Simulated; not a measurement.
# CFH3, a composed functional: a self-consistent calculation at fixed positions

Program: an electronic-structure code (development build), plane waves with its own PAW datasets. The system is an isolated atom, molecule or cluster in a periodic box.

## Input

Lengths are in Å, energies in eV and positions fractional. Keys for the starting density, mixing and convergence are left out.

```yaml
crystal:
  lattice:
    - [13.116898, 0.0, 0.0]
    - [0.0, 13.250756, 0.0]
    - [0.0, 0.0, 12.953731]
  atoms:
    - { symbol: C, position: [0.514181692, 0.49038827, 0.505467226] }
    - { symbol: F, position: [0.520925611, 0.569744466, 0.549690257] }
    - { symbol: H, position: [0.434646305, 0.476000614, 0.481665695] }
    - { symbol: H, position: [0.531041778, 0.430255534, 0.55987884] }
    - { symbol: H, position: [0.565353695, 0.473233435, 0.44012116] }
kpoints:
  mp_grid: { grid: [1, 1, 1], shift: [0, 0, 0] }
magnetization:
  spin_polarized: false
scf:
  occupations: { method: gaussian, width: 0.0288 }
hamiltonian:
  pseudopotentials: { kind: paw }
  xc:
    exchange: pbe
    correlation: pbe
    exx: { coeff: 0.458, omega: 0.192 }
basis:
  ecutwfc: 420
```

## Result

- Free energy: -1106.1887 eV per cell, -221.2377 eV per atom (its zero depends on the PAW datasets)
- Valence electrons: 14
- k-points at the start of the run: 1
- Spin: not polarised

Electrons near each atom are the smooth valence density's integral over a sphere (radii in Å: C 1.06, F 0.96, H 0.66). The spheres may overlap, only waves up to 11 Å⁻¹ are summed, and the values aren't ionic charges.

| Atom | Electrons |
|---|---|
| C 1 | 5.68 |
| F 2 | 7.11 |
| H 3 | 0.89 |
| H 4 | 0.92 |
| H 5 | 0.88 |

Long-wave Fourier components of the smooth valence density, as its integral over the cell times exp(-iG·r), in electrons:

| h k l | d, Å | Re | Im |
|---|---|---|---|
| 0 1 0 | 13.251 | -12.9 | 2.04 |
| 1 0 0 | 13.117 | -13.5 | 1.44 |
| 0 0 1 | 12.954 | -13.2 | 2.18 |
| 1 1 0 | 9.322 | 12.1 | -3.34 |
| 1 -1 0 | 9.322 | 12.7 | 0.72 |
| 0 1 1 | 9.263 | 11.4 | -3.83 |
| 0 1 -1 | 9.263 | 13.0 | 0.00 |
| 1 0 1 | 9.217 | 12.5 | -3.49 |
| 1 0 -1 | 9.217 | 13.0 | 0.82 |
| 1 1 1 | 7.566 | -10.4 | 4.90 |
| 1 1 -1 | 7.566 | -12.5 | 1.32 |
| 1 -1 1 | 7.566 | -12.6 | 1.32 |
| 1 -1 -1 | 7.566 | -11.4 | -2.69 |
| 0 2 0 | 6.625 | 10.0 | -3.48 |

This state isn't known to be the ground state.
